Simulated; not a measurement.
# Bi2As2O8, r2SCAN: a self-consistent calculation at fixed positions

Program: an electronic-structure code (development build), plane waves with its own PAW datasets. The cell is a known structure type with other elements put in, at an estimated volume. It was generated, and needn't be a real material.

## Input

Lengths are in Å, energies in eV and positions fractional. Keys for the starting density, mixing and convergence are left out.

```yaml
crystal:
  lattice:
    - [0.0, 4.766967, 0.0]
    - [5.327269, 0.0, 0.0]
    - [-1.550359, 2.383483, -5.669167]
  atoms:
    - { symbol: Bi, position: [0.7625, 0.75, 0.5] }
    - { symbol: Bi, position: [0.2375, 0.25, 0.5] }
    - { symbol: As, position: [0.0, 0.0, 0.0] }
    - { symbol: As, position: [0.5, 0.5, 0.0] }
    - { symbol: O, position: [0.996, 0.966, 0.69] }
    - { symbol: O, position: [0.186, 0.534, 0.31] }
    - { symbol: O, position: [0.004, 0.034, 0.31] }
    - { symbol: O, position: [0.814, 0.466, 0.69] }
    - { symbol: O, position: [0.354, 0.178, 0.876] }
    - { symbol: O, position: [0.73, 0.322, 0.124] }
    - { symbol: O, position: [0.646, 0.822, 0.124] }
    - { symbol: O, position: [0.27, 0.678, 0.876] }
kpoints:
  mp_grid: { grid: [4, 4, 3], shift: [0.5, 0.0, 0.5] }
magnetization:
  spin_polarized: false
scf:
  occupations: { method: fermi_dirac }
  lower_state_search: "off"
hamiltonian:
  pseudopotentials: { kind: paw }
  xc: r2scan
basis:
  ecutwfc: 500
```

## Result

- Free energy: -39093.3323 eV per cell, -3257.7777 eV per atom (its zero depends on the PAW datasets)
- Energy extrapolated to zero smearing: -39093.3323 eV per cell
- Valence electrons: 108
- k-points at the start of the run: 24
- Spin: not polarised

Electrons near each atom are the smooth valence density's integral over a sphere (radii in Å: Bi 1.40, As 1.40, O 0.95). The spheres may overlap, only waves up to 11 Å⁻¹ are summed, and the values aren't ionic charges.

| Atom | Electrons |
|---|---|
| Bi 1 | 12.88 |
| Bi 2 | 12.88 |
| As 3 | 14.92 |
| As 4 | 14.92 |
| O 5 | 5.79 |
| O 6 | 5.79 |
| O 7 | 5.79 |
| O 8 | 5.79 |
| O 9 | 5.69 |
| O 10 | 5.69 |
| O 11 | 5.69 |
| O 12 | 5.69 |

Long-wave Fourier components of the smooth valence density, as the integral over the cell of the density times exp(-iG·r), in electrons:

| h k l | d, Å | Re | Im |
|---|---|---|---|
| 0 0 1 | 5.669 | 9.37 | 0.00 |
| 1 0 0 | 4.394 | 8.49 | 0.00 |
| 1 0 1 | 4.394 | -8.49 | 0.00 |
| 1 1 0 | 3.522 | 10.6 | 0.00 |
| 1 -1 1 | 3.522 | 10.6 | 0.00 |
| 1 1 1 | 3.183 | 36.7 | 0.00 |
| 1 -1 0 | 3.183 | 36.7 | 0.00 |
| 1 0 2 | 2.962 | 13.5 | 0.00 |
| 1 0 -1 | 2.962 | -13.5 | 0.00 |
| 0 0 2 | 2.835 | 21.1 | 0.00 |
| 1 1 -1 | 2.832 | 27.8 | 0.00 |
| 1 -1 2 | 2.832 | 27.8 | 0.00 |
| 0 2 -1 | 2.614 | 16.1 | 0.00 |
| 0 2 0 | 2.569 | 9.08 | 0.00 |

This state isn't known to be the ground state.
